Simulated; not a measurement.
# Zn6Ge3La2, PBE: a self-consistent calculation at fixed positions

Program: an electronic-structure code (development build), plane waves with its own PAW datasets. The cell is a slab in vacuum. It was generated, and needn't be a real material.

## Input

Lengths are in Å, energies in eV and positions fractional. Keys for the starting density, mixing and convergence are left out.

```yaml
crystal:
  lattice:
    - [7.767288, 0.0, 0.0]
    - [-0.072598, -4.127387, 0.0]
    - [0.0, 0.0, 22.31308198]
  atoms:
    - { symbol: Zn, position: [0.932763, 0.992229, 0.50162685] }
    - { symbol: Zn, position: [0.640037, 0.005331, 0.44455244] }
    - { symbol: Zn, position: [0.668764, 0.939184, 0.55563232] }
    - { symbol: Ge, position: [0.128683, 0.520169, 0.49762298] }
    - { symbol: Ge, position: [0.56474, 0.470835, 0.38094245] }
    - { symbol: Ge, position: [0.567393, 0.476168, 0.61905756] }
    - { symbol: La, position: [0.231626, 0.020468, 0.39963879] }
    - { symbol: La, position: [0.258328, 0.975707, 0.59815375] }
    - { symbol: Zn, position: [0.447684, 0.493012, 0.50003599] }
    - { symbol: Zn, position: [0.87832, 0.48806, 0.5918786] }
    - { symbol: Zn, position: [0.895586, 0.552277, 0.41428229] }
kpoints:
  mp_grid: { grid: [3, 4, 1], shift: [0.0, 0.0, 0.0] }
magnetization:
  spin_polarized: false
scf:
  occupations: { method: fermi_dirac }
  lower_state_search: "off"
hamiltonian:
  pseudopotentials: { kind: paw }
  xc: pbe
efield:
  axis: 3
  dipole_correction: true
  amplitude: -0.248
basis:
  ecutwfc: 420
```

## Result

- Free energy: -45299.9279 eV per cell, -4118.1753 eV per atom (its zero depends on the PAW datasets)
- Energy extrapolated to zero smearing: -45299.8036 eV per cell
- Valence electrons: 136
- k-points at the start of the run: 7
- Spin: not polarised

Electrons near each atom are the smooth valence density's integral over a sphere (radii in Å: Zn 1.40, Ge 1.40, La 1.40). The spheres may overlap, only waves up to 11 Å⁻¹ are summed, and the values aren't ionic charges.

| Atom | Electrons |
|---|---|
| Zn 1 | 11.47 |
| Zn 2 | 11.34 |
| Zn 3 | 11.40 |
| Ge 4 | 13.11 |
| Ge 5 | 12.81 |
| Ge 6 | 12.88 |
| La 7 | 8.20 |
| La 8 | 8.17 |
| Zn 9 | 11.22 |
| Zn 10 | 11.13 |
| Zn 11 | 11.14 |

Long-wave Fourier components of the smooth valence density, as its integral over the cell times exp(-iG·r), in electrons:

| h k l | d, Å | Re | Im |
|---|---|---|---|
| 0 0 1 | 22.313 | -118 | 0.28 |
| 0 0 2 | 11.156 | 73.4 | -0.22 |
| 1 0 0 | 7.766 | -10.5 | 17.2 |
| 0 0 3 | 7.438 | -22.9 | -0.26 |
| 1 0 1 | 7.335 | 4.41 | -14.8 |
| 1 0 -1 | 7.335 | 7.43 | -13.9 |
| 1 0 2 | 6.374 | 7.16 | 7.58 |
| 1 0 -2 | 6.374 | 2.42 | 6.15 |
| 0 0 4 | 5.578 | -12.6 | 1.00 |
| 1 0 3 | 5.372 | -16.8 | 1.95 |
| 1 0 -3 | 5.372 | -12.2 | 3.48 |
| 1 0 4 | 4.531 | 18.7 | -10.8 |
| 1 0 -4 | 4.531 | 15.8 | -12.0 |
| 0 0 5 | 4.463 | 23.2 | -1.73 |

This state isn't known to be the ground state.
